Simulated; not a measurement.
# Cs2F6Co, PBE: a self-consistent calculation at fixed positions

Program: an electronic-structure code (development build), plane waves with its own PAW datasets. The cell is strained, with displaced atoms. It was generated, and needn't be a real material.

## Input

Lengths are in Å, energies in eV and positions fractional. Keys for the starting density, mixing and convergence are left out.

```yaml
crystal:
  lattice:
    - [-0.203364, 4.533905, 4.231694]
    - [4.436338, -0.106686, 4.135016]
    - [4.229938, 4.230827, 0.099714]
  atoms:
    - { symbol: Cs, position: [0.253994, 0.242734, 0.249846] }
    - { symbol: Cs, position: [0.758928, 0.756919, 0.73921] }
    - { symbol: F, position: [0.79786, 0.202076, 0.194552] }
    - { symbol: F, position: [0.199561, 0.790738, 0.194216] }
    - { symbol: F, position: [0.193071, 0.80529, 0.811682] }
    - { symbol: F, position: [0.809161, 0.208528, 0.809941] }
    - { symbol: F, position: [0.18254, 0.185508, 0.820277] }
    - { symbol: F, position: [0.803589, 0.808374, 0.19318] }
    - { symbol: Co, position: [0.99767, 0.004917, 0.989334] }
kpoints:
  mp_grid: { grid: [4, 4, 4], shift: [0.5, 0.0, 0.5] }
magnetization:
  spin_polarized: false
scf:
  occupations: { method: fermi_dirac }
  lower_state_search: "off"
hamiltonian:
  pseudopotentials: { kind: paw }
  xc: pbe
basis:
  ecutwfc: 420
```

## Result

- Free energy: -21319.0447 eV per cell, -2368.7827 eV per atom (its zero depends on the PAW datasets)
- Energy extrapolated to zero smearing: -21318.9234 eV per cell
- Valence electrons: 77
- k-points at the start of the run: 32
- Spin: not polarised

Electrons near each atom are the smooth valence density's integral over a sphere (radii in Å: Cs 1.40, F 0.96, Co 1.39). The spheres may overlap, only waves up to 11 Å⁻¹ are summed, and the values aren't ionic charges.

| Atom | Electrons |
|---|---|
| Cs 1 | 6.71 |
| Cs 2 | 6.71 |
| F 3 | 6.73 |
| F 4 | 6.72 |
| F 5 | 6.79 |
| F 6 | 6.82 |
| F 7 | 6.96 |
| F 8 | 6.84 |
| Co 9 | 21.83 |

Long-wave Fourier components of the smooth valence density, as the integral over the cell of the density times exp(-iG·r), in electrons:

| h k l | d, Å | Re | Im |
|---|---|---|---|
| 1 0 0 | 5.217 | 28.5 | 0.44 |
| 0 1 0 | 5.061 | 27.6 | -0.39 |
| 1 1 1 | 4.923 | 29.1 | 0.52 |
| 0 0 1 | 4.768 | 28.3 | 0.49 |
| 0 1 1 | 4.421 | 19.2 | 0.14 |
| 1 0 1 | 4.418 | 19.3 | 1.74 |
| 1 1 0 | 4.130 | 20.1 | -0.64 |
| 1 -1 0 | 3.280 | 12.7 | 0.37 |
| 2 1 1 | 3.089 | 14.0 | 0.68 |
| 1 2 1 | 3.024 | 12.7 | -0.16 |
| 1 0 -1 | 3.012 | 13.1 | -2.32 |
| 1 1 2 | 2.990 | 13.3 | 2.03 |
| 0 1 -1 | 2.950 | 12.2 | -2.02 |
| 2 0 1 | 2.753 | 9.32 | 2.05 |

This state isn't known to be the ground state. Spin polarisation was switched off, and a magnetic state may lie much lower.
